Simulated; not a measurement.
# Li2N2O6, PBE0: a self-consistent calculation at fixed positions

Program: an electronic-structure code (development build), plane waves with its own PAW datasets. The cell is strained, with displaced atoms. It was generated, and needn't be a real material.

## Input

Lengths are in Å, energies in eV and positions fractional. Keys for the starting density, mixing and convergence are left out.

```yaml
crystal:
  lattice:
    - [1.95219, -4.250139, 0.07503]
    - [-0.043053, 2.59686, -3.921014]
    - [5.72746, -0.071851, 0.01618]
  atoms:
    - { symbol: Li, position: [0.990253, 0.009423, 0.007038] }
    - { symbol: Li, position: [0.014125, 0.483092, 0.484079] }
    - { symbol: "N", position: [0.471437, 0.755095, 0.743963] }
    - { symbol: "N", position: [0.529411, 0.285571, 0.227171] }
    - { symbol: O, position: [0.049924, 0.779106, 0.730064] }
    - { symbol: O, position: [0.489762, 0.215493, 0.750429] }
    - { symbol: O, position: [0.033508, 0.271549, 0.733068] }
    - { symbol: O, position: [0.025628, 0.237648, 0.260025] }
    - { symbol: O, position: [0.486467, 0.734332, 0.258979] }
    - { symbol: O, position: [0.003124, 0.718481, 0.238505] }
kpoints:
  mp_grid: { grid: [3, 3, 2], shift: [0, 0, 0] }
magnetization:
  spin_polarized: false
scf:
  occupations: { method: fermi_dirac }
hamiltonian:
  pseudopotentials: { kind: paw }
  xc: pbe0
basis:
  ecutwfc: 420
```

## Result

The hybrid ran on the mesh above. Its free energy and density were then corrected to a 5×5×4 mesh, by adding the change that a PBE run showed between the two meshes.

- Free energy: -4542.3636 eV per cell, -454.2364 eV per atom (its zero depends on the PAW datasets)
- Valence electrons: 52
- k-points at the start of the run: 10
- Spin: not polarised

Electrons near each atom are the smooth valence density's integral over a sphere (radii in Å: Li 1.40, N 1.02, O 0.95). The spheres may overlap, only waves up to 11 Å⁻¹ are summed, and the values aren't ionic charges.

| Atom | Electrons |
|---|---|
| Li 1 | 5.29 |
| Li 2 | 6.12 |
| N 3 | 3.92 |
| N 4 | 3.91 |
| O 5 | 5.23 |
| O 6 | 5.25 |
| O 7 | 5.26 |
| O 8 | 5.28 |
| O 9 | 5.28 |
| O 10 | 5.23 |

Long-wave Fourier components of the smooth valence density, as its integral over the cell times exp(-iG·r), in electrons:

| h k l | d, Å | Re | Im |
|---|---|---|---|
| 0 0 1 | 4.991 | -1.03 | -0.37 |
| 1 -1 0 | 3.918 | -1.46 | 0.71 |
| 1 0 1 | 3.890 | 1.70 | 0.15 |
| 0 1 0 | 3.878 | -0.48 | -0.38 |
| 1 -1 1 | 3.623 | 6.65 | -3.52 |
| 0 1 1 | 3.550 | 6.50 | 3.01 |
| 1 0 0 | 3.485 | 6.49 | -4.02 |
| 1 0 2 | 2.772 | 1.39 | 2.17 |
| 0 1 -1 | 2.732 | 1.17 | -2.85 |
| 1 -1 -1 | 2.728 | 1.21 | 0.14 |
| 0 0 2 | 2.495 | -22.5 | -1.90 |
| 1 -1 2 | 2.443 | -0.95 | 0.09 |
| 0 1 2 | 2.408 | 0.53 | -0.64 |
| 1 0 -1 | 2.364 | -2.68 | 1.17 |

This state isn't known to be the ground state.
